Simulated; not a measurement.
# Tl3Ho, PBE: a self-consistent calculation at fixed positions

Program: an electronic-structure code (development build), plane waves with its own PAW datasets. The cell is a known structure type with other elements put in, then strained and with its atoms displaced. It was generated, and needn't be a real material.

## Input

Lengths are in Å, energies in eV and positions fractional. Keys for the starting density, mixing and convergence are left out.

```yaml
crystal:
  lattice:
    - [4.677231, -0.100297, 0.06047]
    - [-0.100297, 4.856462, -0.000556]
    - [0.06047, -0.000556, 4.721323]
  atoms:
    - { symbol: Tl, position: [0.022867, 0.552136, 0.510704] }
    - { symbol: Tl, position: [0.432892, 0.006745, 0.538606] }
    - { symbol: Tl, position: [0.513949, 0.50765, 0.002197] }
    - { symbol: Ho, position: [0.986399, 0.979006, 0.990058] }
kpoints:
  mp_grid: { grid: [4, 4, 4], shift: [0.0, 0.5, 0.0] }
magnetization:
  spin_polarized: false
scf:
  occupations: { method: fermi_dirac }
  lower_state_search: "off"
hamiltonian:
  pseudopotentials: { kind: paw }
  xc: pbe
basis:
  ecutwfc: 420
```

## Result

- Free energy: -45649.9617 eV per cell, -11412.4904 eV per atom (its zero depends on the PAW datasets)
- Energy extrapolated to zero smearing: -45649.6034 eV per cell
- Valence electrons: 60
- k-points at the start of the run: 32
- Spin: not polarised

Electrons near each atom are the smooth valence density's integral over a sphere (radii in Å: Tl 1.40, Ho 1.40). The spheres may overlap, only waves up to 11 Å⁻¹ are summed, and the values aren't ionic charges.

| Atom | Electrons |
|---|---|
| Tl 1 | 11.36 |
| Tl 2 | 11.37 |
| Tl 3 | 11.32 |
| Ho 4 | 18.96 |

Long-wave Fourier components of the smooth valence density, as its integral over the cell times exp(-iG·r), in electrons:

| h k l | d, Å | Re | Im |
|---|---|---|---|
| 0 1 0 | 4.853 | 7.66 | 5.54 |
| 0 0 1 | 4.720 | 7.54 | 3.96 |
| 1 0 0 | 4.673 | 7.97 | -3.08 |
| 1 -1 0 | 3.439 | 7.79 | -6.03 |
| 0 1 1 | 3.385 | 6.25 | 2.56 |
| 0 1 -1 | 3.383 | 6.67 | -2.26 |
| 1 0 1 | 3.364 | 6.74 | 5.94 |
| 1 1 0 | 3.298 | 7.70 | 2.71 |
| 1 0 -1 | 3.279 | 5.17 | 6.08 |
| 1 -1 1 | 2.804 | 31.9 | 2.00 |
| 1 -1 -1 | 2.756 | 29.7 | 4.04 |
| 1 1 1 | 2.727 | 29.6 | 0.26 |
| 1 1 -1 | 2.680 | 28.7 | 2.33 |
| 0 2 0 | 2.427 | 25.8 | -1.12 |

This state isn't known to be the ground state.
